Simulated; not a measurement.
# Si2Ir2Lu, PBE: a self-consistent calculation at fixed positions

Program: an electronic-structure code (development build), plane waves with its own PAW datasets. The cell is a known structure type with other elements put in, then strained and with its atoms displaced. It was generated, and needn't be a real material.

## Input

Lengths are in Å, energies in eV and positions fractional. Keys for the starting density, mixing and convergence are left out.

```yaml
crystal:
  lattice:
    - [0.002777, 4.017082, 0.011856]
    - [4.204958, 0.002777, 0.102003]
    - [1.979858, 1.995516, -4.687131]
  atoms:
    - { symbol: Si, position: [0.398726, 0.390137, 0.218667] }
    - { symbol: Si, position: [0.67414, 0.66626, 0.745876] }
    - { symbol: Ir, position: [0.79389, 0.218702, 0.529408] }
    - { symbol: Ir, position: [0.189265, 0.77466, 0.530827] }
    - { symbol: Lu, position: [0.976114, 0.944777, 0.021767] }
kpoints:
  mp_grid: { grid: [5, 5, 4], shift: [0.5, 0.0, 0.0] }
magnetization:
  spin_polarized: false
scf:
  occupations: { method: fermi_dirac }
  lower_state_search: "off"
hamiltonian:
  pseudopotentials: { kind: paw }
  xc: pbe
basis:
  ecutwfc: 420
```

## Result

- Free energy: -39875.8893 eV per cell, -7975.1779 eV per atom (its zero depends on the PAW datasets)
- Energy extrapolated to zero smearing: -39875.8491 eV per cell
- Valence electrons: 67
- k-points at the start of the run: 51
- Spin: not polarised

Electrons near each atom are the smooth valence density's integral over a sphere (radii in Å: Si 1.40, Ir 1.40, Lu 1.40). The spheres may overlap, only waves up to 11 Å⁻¹ are summed, and the values aren't ionic charges.

| Atom | Electrons |
|---|---|
| Si 1 | 3.88 |
| Si 2 | 5.36 |
| Ir 3 | 16.47 |
| Ir 4 | 16.63 |
| Lu 5 | 22.95 |

Long-wave Fourier components of the smooth valence density, as its integral over the cell times exp(-iG·r), in electrons:

| h k l | d, Å | Re | Im |
|---|---|---|---|
| 0 0 1 | 4.740 | -5.45 | 2.36 |
| 0 1 0 | 3.914 | 20.3 | 7.26 |
| 0 1 1 | 3.771 | 11.6 | 4.97 |
| 1 0 0 | 3.707 | 24.5 | 3.85 |
| 1 0 1 | 3.691 | 8.71 | 1.64 |
| 1 1 1 | 2.905 | -1.45 | 7.50 |
| 1 -1 0 | 2.902 | 1.63 | -3.98 |
| 0 1 -1 | 2.589 | 11.9 | 6.37 |
| 1 1 0 | 2.521 | 29.3 | 8.68 |
| 1 -1 1 | 2.509 | 28.6 | -7.17 |
| 1 0 -1 | 2.491 | 10.1 | 2.73 |
| 1 0 2 | 2.476 | 20.2 | -3.51 |
| 0 1 2 | 2.466 | 18.3 | 0.09 |
| 1 -1 -1 | 2.442 | 28.2 | 2.09 |

This state isn't known to be the ground state.
